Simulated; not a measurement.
# Te3As10, a composed functional: a self-consistent calculation at fixed positions

Program: an electronic-structure code (development build), plane waves with its own PAW datasets. The cell is a known structure type with other elements put in, at an estimated volume. It was generated, and needn't be a real material.

## Input

Lengths are in Å, energies in eV and positions fractional. Keys for the starting density, mixing and convergence are left out.

```yaml
crystal:
  lattice:
    - [4.028081, 0.0, 0.0]
    - [-2.01404, 3.488427, 0.0]
    - [-2.01404, 1.162809, 23.638794]
  atoms:
    - { symbol: Te, position: [0.0, 0.0, 0.0] }
    - { symbol: As, position: [0.69478, 0.30522, 0.08424] }
    - { symbol: As, position: [0.30522, 0.69478, 0.91576] }
    - { symbol: Te, position: [0.38348, 0.61652, 0.15054] }
    - { symbol: Te, position: [0.61652, 0.38348, 0.84946] }
    - { symbol: As, position: [0.07986, 0.92014, 0.23958] }
    - { symbol: As, position: [0.92014, 0.07986, 0.76042] }
    - { symbol: As, position: [0.76714, 0.23286, 0.30132] }
    - { symbol: As, position: [0.23286, 0.76714, 0.69868] }
    - { symbol: As, position: [0.46446, 0.53554, 0.39348] }
    - { symbol: As, position: [0.53554, 0.46446, 0.60652] }
    - { symbol: As, position: [0.15135, 0.84865, 0.45405] }
    - { symbol: As, position: [0.84865, 0.15135, 0.54595] }
kpoints:
  mp_grid: { grid: [5, 5, 1], shift: [0.0, 0.0, 0.5] }
magnetization:
  spin_polarized: false
scf:
  occupations: { method: fermi_dirac }
  lower_state_search: "off"
hamiltonian:
  pseudopotentials: { kind: paw }
  xc: { exchange: b88, correlation: pbe }
basis:
  ecutwfc: 420
```

## Result

- Free energy: -69670.4988 eV per cell, -5359.2691 eV per atom (its zero depends on the PAW datasets)
- Energy extrapolated to zero smearing: -69670.4546 eV per cell
- Valence electrons: 198
- k-points at the start of the run: 9
- Spin: not polarised

Electrons near each atom are the smooth valence density's integral over a sphere (radii in Å: Te 1.40, As 1.40). The spheres may overlap, only waves up to 11 Å⁻¹ are summed, and the values aren't ionic charges.

| Atom | Electrons |
|---|---|
| Te 1 | 14.00 |
| As 2 | 13.80 |
| As 3 | 13.80 |
| Te 4 | 14.04 |
| Te 5 | 14.04 |
| As 6 | 13.76 |
| As 7 | 13.76 |
| As 8 | 13.72 |
| As 9 | 13.72 |
| As 10 | 13.73 |
| As 11 | 13.73 |
| As 12 | 13.73 |
| As 13 | 13.73 |

Long-wave Fourier components of the smooth valence density, as its integral over the cell times exp(-iG·r), in electrons:

| h k l | d, Å | Re | Im |
|---|---|---|---|
| 0 0 1 | 23.639 | 0.68 | 0.00 |
| 0 0 2 | 11.819 | -1.08 | 0.00 |
| 0 0 3 | 7.880 | -2.34 | 0.00 |
| 0 0 4 | 5.910 | -1.85 | 0.00 |
| 0 0 5 | 4.728 | -4.48 | 0.00 |
| 0 0 6 | 3.940 | -24.8 | 0.00 |
| 0 1 0 | 3.484 | 0.36 | 0.00 |
| 1 0 0 | 3.484 | 0.36 | 0.00 |
| 1 -1 -1 | 3.484 | 0.32 | 0.00 |
| 0 1 1 | 3.472 | -0.98 | 0.00 |
| 1 0 -1 | 3.472 | -0.98 | 0.00 |
| 1 -1 0 | 3.472 | -1.00 | 0.00 |
| 0 1 -1 | 3.423 | 1.05 | 0.00 |
| 1 0 1 | 3.423 | 1.05 | 0.00 |

This state isn't known to be the ground state.
